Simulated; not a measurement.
# In5CoHo, PBE: a self-consistent calculation at fixed positions

Program: an electronic-structure code (development build), plane waves with its own PAW datasets. The cell is a crystal's, with a point defect. It was generated, and needn't be a real material.

## Input

Lengths are in Å, energies in eV and positions fractional. Keys for the starting density, mixing and convergence are left out.

```yaml
crystal:
  lattice:
    - [4.494966, -0.007817, 0.0272]
    - [-0.007817, 4.528927, 0.023468]
    - [0.044332, 0.03825, 7.463821]
  atoms:
    - { symbol: In, position: [0.97808, 0.369277, 0.267114] }
    - { symbol: In, position: [0.505346, 0.034334, 0.249045] }
    - { symbol: In, position: [0.947668, 0.576005, 0.684631] }
    - { symbol: In, position: [0.481007, 0.941065, 0.697492] }
    - { symbol: Co, position: [0.000958, 0.988616, 0.428949] }
    - { symbol: Ho, position: [0.464711, 0.538717, 0.969059] }
    - { symbol: In, position: [0.984767, 0.054211, 0.004502] }
kpoints:
  mp_grid: { grid: [4, 4, 3], shift: [0.0, 0.0, 0.5] }
magnetization:
  spin_polarized: false
scf:
  occupations: { method: fermi_dirac }
  lower_state_search: "off"
hamiltonian:
  pseudopotentials: { kind: paw }
  xc: pbe
basis:
  ecutwfc: 420
```

## Result

- Free energy: -44428.4540 eV per cell, -6346.9220 eV per atom (its zero depends on the PAW datasets)
- Energy extrapolated to zero smearing: -44428.0732 eV per cell
- Valence electrons: 103
- k-points at the start of the run: 26
- Spin: not polarised

Electrons near each atom are the smooth valence density's integral over a sphere (radii in Å: In 1.40, Co 1.39, Ho 1.40). The spheres may overlap, only waves up to 11 Å⁻¹ are summed, and the values aren't ionic charges.

| Atom | Electrons |
|---|---|
| In 1 | 12.09 |
| In 2 | 11.75 |
| In 3 | 11.57 |
| In 4 | 11.58 |
| Co 5 | 16.91 |
| Ho 6 | 19.15 |
| In 7 | 11.74 |

Long-wave Fourier components of the smooth valence density, as its integral over the cell times exp(-iG·r), in electrons:

| h k l | d, Å | Re | Im |
|---|---|---|---|
| 0 0 1 | 7.463 | 6.37 | -5.09 |
| 0 1 0 | 4.529 | 11.1 | 0.56 |
| 1 0 0 | 4.495 | 7.68 | 0.87 |
| 0 1 1 | 3.889 | -33.9 | -13.7 |
| 1 0 1 | 3.871 | -19.7 | -13.3 |
| 0 1 -1 | 3.854 | -1.90 | 9.18 |
| 1 0 -1 | 3.830 | -20.7 | 6.45 |
| 0 0 2 | 3.732 | 1.23 | 6.10 |
| 1 -1 0 | 3.196 | 5.68 | 8.60 |
| 1 1 0 | 3.184 | 7.72 | -8.55 |
| 1 1 1 | 2.946 | 12.9 | -6.00 |
| 1 -1 1 | 2.939 | 17.0 | 9.10 |
| 1 -1 -1 | 2.937 | 7.03 | 12.6 |
| 1 1 -1 | 2.913 | 15.8 | 3.03 |

This state isn't known to be the ground state.
